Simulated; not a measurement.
# Na4S4C4N4, PBE: a self-consistent calculation at fixed positions

Program: an electronic-structure code (development build), plane waves with its own PAW datasets. The cell matches entry 2106742 of the Crystallography Open Database, at 1.006 times its volume per atom.

## Input

Lengths are in Å, energies in eV and positions fractional. Keys for the starting density, mixing and convergence are left out.

```yaml
crystal:
  lattice:
    - [13.40559, 0.0, 0.0]
    - [0.0, 4.097822, 0.0]
    - [0.0, 0.0, 5.670825]
  atoms:
    - { symbol: Na, position: [0.3919, 0.25, 0.9337] }
    - { symbol: Na, position: [0.1081, 0.75, 0.4337] }
    - { symbol: Na, position: [0.8919, 0.25, 0.5663] }
    - { symbol: Na, position: [0.6081, 0.75, 0.0663] }
    - { symbol: S, position: [0.1856, 0.25, 0.1137] }
    - { symbol: S, position: [0.3144, 0.75, 0.6137] }
    - { symbol: S, position: [0.6856, 0.25, 0.3863] }
    - { symbol: S, position: [0.8144, 0.75, 0.8863] }
    - { symbol: C, position: [0.1127, 0.25, 0.8758] }
    - { symbol: C, position: [0.3873, 0.75, 0.3758] }
    - { symbol: C, position: [0.6127, 0.25, 0.6242] }
    - { symbol: C, position: [0.8873, 0.75, 0.1242] }
    - { symbol: "N", position: [0.0627, 0.25, 0.7066] }
    - { symbol: "N", position: [0.4373, 0.75, 0.2066] }
    - { symbol: "N", position: [0.5627, 0.25, 0.7934] }
    - { symbol: "N", position: [0.9373, 0.75, 0.2934] }
kpoints:
  mp_grid: { grid: [2, 5, 3], shift: [0.5, 0.0, 0.0] }
magnetization:
  spin_polarized: false
scf:
  occupations: { method: fermi_dirac }
  lower_state_search: "off"
hamiltonian:
  pseudopotentials: { kind: paw }
  xc: pbe
basis:
  ecutwfc: 420
```

## Result

- Free energy: -12099.2871 eV per cell, -756.2054 eV per atom (its zero depends on the PAW datasets)
- Energy extrapolated to zero smearing: -12099.2871 eV per cell
- Valence electrons: 96
- k-points at the start of the run: 6
- Spin: not polarised

Electrons near each atom are the smooth valence density's integral over a sphere (radii in Å: Na 1.40, S 1.32, C 1.06, N 1.02). The spheres may overlap, only waves up to 11 Å⁻¹ are summed, and the values aren't ionic charges.

| Atom | Electrons |
|---|---|
| Na 1 | 8.25 |
| Na 2 | 8.25 |
| Na 3 | 8.25 |
| Na 4 | 8.25 |
| S 5 | 5.62 |
| S 6 | 5.62 |
| S 7 | 5.62 |
| S 8 | 5.62 |
| C 9 | 4.81 |
| C 10 | 4.81 |
| C 11 | 4.81 |
| C 12 | 4.81 |
| N 13 | 5.33 |
| N 14 | 5.33 |
| N 15 | 5.33 |
| N 16 | 5.33 |

Long-wave Fourier components of the smooth valence density, as its integral over the cell times exp(-iG·r), in electrons:

| h k l | d, Å | Re | Im |
|---|---|---|---|
| 2 0 0 | 6.703 | 8.20 | 0.00 |
| 1 0 1 | 5.223 | -14.4 | 0.00 |
| 1 0 -1 | 5.223 | -14.4 | 0.00 |
| 2 0 1 | 4.329 | -0.15 | 0.00 |
| 2 0 -1 | 4.329 | 0.15 | 0.00 |
| 3 0 1 | 3.510 | -3.22 | 0.00 |
| 3 0 -1 | 3.510 | -3.22 | 0.00 |
| 2 1 0 | 3.496 | -2.78 | 0.00 |
| 2 -1 0 | 3.496 | 2.78 | 0.00 |
| 4 0 0 | 3.351 | -35.2 | 0.00 |
| 0 1 1 | 3.321 | 24.4 | 0.00 |
| 0 1 -1 | 3.321 | -24.4 | 0.00 |
| 1 1 1 | 3.224 | -26.7 | 0.00 |
| 1 1 -1 | 3.224 | -26.7 | 0.00 |

This state isn't known to be the ground state.
